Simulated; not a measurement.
# Cs2Au2Br4, r2SCAN: a self-consistent calculation at fixed positions

Program: an electronic-structure code (development build), plane waves with its own PAW datasets. The cell is a known structure type with other elements put in, then strained and with its atoms displaced. It was generated, and needn't be a real material.

## Input

Lengths are in Å, energies in eV and positions fractional. Keys for the starting density, mixing and convergence are left out.

```yaml
crystal:
  lattice:
    - [0.016546, 4.526464, -0.016359]
    - [9.782427, -2.227261, 0.067354]
    - [-0.035378, 0.021263, -5.863343]
  atoms:
    - { symbol: Cs, position: [0.642339, 0.201423, 0.795921] }
    - { symbol: Cs, position: [0.428607, 0.841768, 0.244262] }
    - { symbol: Au, position: [0.171284, 0.421878, 0.252229] }
    - { symbol: Au, position: [0.777696, 0.599855, 0.736418] }
    - { symbol: Br, position: [0.905467, 0.851573, 0.739284] }
    - { symbol: Br, position: [0.020823, 0.132033, 0.254679] }
    - { symbol: Br, position: [0.194408, 0.41706, 0.719568] }
    - { symbol: Br, position: [0.784539, 0.544874, 0.244308] }
kpoints:
  mp_grid: { grid: [4, 2, 3], shift: [0.0, 0.5, 0.0] }
magnetization:
  spin_polarized: false
scf:
  occupations: { method: gaussian, width: 0.1083 }
  lower_state_search: "off"
hamiltonian:
  pseudopotentials: { kind: paw }
  xc: r2scan
basis:
  ecutwfc: 500
```

## Result

- Free energy: -48877.2176 eV per cell, -6109.6522 eV per atom (its zero depends on the PAW datasets)
- Energy extrapolated to zero smearing: -48877.2176 eV per cell
- Valence electrons: 84
- k-points at the start of the run: 12
- Spin: not polarised

Electrons near each atom are the smooth valence density's integral over a sphere (radii in Å: Cs 1.40, Au 1.40, Br 1.40). The spheres may overlap, only waves up to 11 Å⁻¹ are summed, and the values aren't ionic charges.

| Atom | Electrons |
|---|---|
| Cs 1 | 6.73 |
| Cs 2 | 6.69 |
| Au 3 | 17.85 |
| Au 4 | 17.74 |
| Br 5 | 6.15 |
| Br 6 | 6.11 |
| Br 7 | 6.15 |
| Br 8 | 6.24 |

Long-wave Fourier components of the smooth valence density, as its integral over the cell times exp(-iG·r), in electrons:

| h k l | d, Å | Re | Im |
|---|---|---|---|
| 0 1 0 | 9.790 | -27.4 | 0.14 |
| 0 0 1 | 5.863 | -0.96 | -0.41 |
| 0 1 -1 | 5.057 | 12.9 | -1.48 |
| 0 1 1 | 5.003 | -8.40 | -1.96 |
| 0 2 0 | 4.895 | 11.4 | 1.44 |
| 1 0 0 | 4.417 | 13.1 | 5.52 |
| 1 -1 0 | 4.403 | 6.47 | 3.82 |
| 0 2 -1 | 3.780 | -19.2 | 6.84 |
| 0 2 1 | 3.735 | 15.7 | -7.71 |
| 1 1 0 | 3.732 | -22.0 | -2.84 |
| 1 -2 0 | 3.707 | -20.9 | -4.87 |
| 1 -1 1 | 3.537 | 22.9 | 6.44 |
| 1 0 1 | 3.535 | -26.6 | -2.54 |
| 1 0 -1 | 3.521 | 23.3 | 3.58 |

This state isn't known to be the ground state.
